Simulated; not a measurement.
# SmP2Ni2, a composed functional: a self-consistent calculation at fixed positions

Program: an electronic-structure code (development build), plane waves with its own PAW datasets. The cell is a crystal's, with a point defect. It was generated, and needn't be a real material.

## Input

Lengths are in Å, energies in eV and positions fractional. Keys for the starting density, mixing and convergence are left out.

```yaml
crystal:
  lattice:
    - [0.053036, 4.253861, -0.066883]
    - [4.077544, 0.053036, -0.045511]
    - [2.120921, 2.235204, -5.043049]
  atoms:
    - { symbol: Sm, position: [0.935261, 0.993239, 0.00723] }
    - { symbol: P, position: [0.350291, 0.33605, 0.226595] }
    - { symbol: P, position: [0.631373, 0.590746, 0.755331] }
    - { symbol: Ni, position: [0.71404, 0.195016, 0.533395] }
    - { symbol: Ni, position: [0.262209, 0.789194, 0.483965] }
kpoints:
  mp_grid: { grid: [5, 5, 4], shift: [0.5, 0.5, 0.0] }
magnetization:
  spin_polarized: false
scf:
  occupations: { method: fermi_dirac }
  lower_state_search: "off"
hamiltonian:
  pseudopotentials: { kind: paw }
  xc: { exchange: { pbe: 0.3, rpw86: 0.7 }, correlation: lda }
basis:
  ecutwfc: 420
```

## Result

- Free energy: -21697.2392 eV per cell, -4339.4478 eV per atom (its zero depends on the PAW datasets)
- Energy extrapolated to zero smearing: -21697.0840 eV per cell
- Valence electrons: 62
- k-points at the start of the run: 51
- Spin: not polarised

Electrons near each atom are the smooth valence density's integral over a sphere (radii in Å: Sm 1.40, P 1.39, Ni 1.38). The spheres may overlap, only waves up to 11 Å⁻¹ are summed, and the values aren't ionic charges.

| Atom | Electrons |
|---|---|
| Sm 1 | 13.72 |
| P 2 | 4.83 |
| P 3 | 4.77 |
| Ni 4 | 17.68 |
| Ni 5 | 17.76 |

Long-wave Fourier components of the smooth valence density, as the integral over the cell of the density times exp(-iG·r), in electrons:

| h k l | d, Å | Re | Im |
|---|---|---|---|
| 0 0 1 | 4.984 | -18.9 | 1.20 |
| 1 0 1 | 3.956 | 5.35 | 3.35 |
| 1 0 0 | 3.866 | 1.74 | 3.71 |
| 0 1 1 | 3.802 | 2.32 | -1.20 |
| 0 1 0 | 3.744 | 15.6 | 0.00 |
| 1 1 1 | 2.979 | -14.8 | 2.80 |
| 1 -1 0 | 2.906 | -15.5 | 1.74 |
| 1 0 2 | 2.659 | 12.7 | 2.47 |
| 0 1 2 | 2.603 | 8.42 | 0.13 |
| 1 1 2 | 2.601 | 32.8 | 3.26 |
| 1 0 -1 | 2.579 | 16.0 | 4.21 |
| 0 1 -1 | 2.548 | -2.15 | -0.25 |
| 1 -1 1 | 2.517 | 31.0 | 1.51 |
| 1 1 0 | 2.515 | 28.5 | 5.79 |

This state isn't known to be the ground state. Spin polarisation was switched off, and a magnetic state may lie much lower.
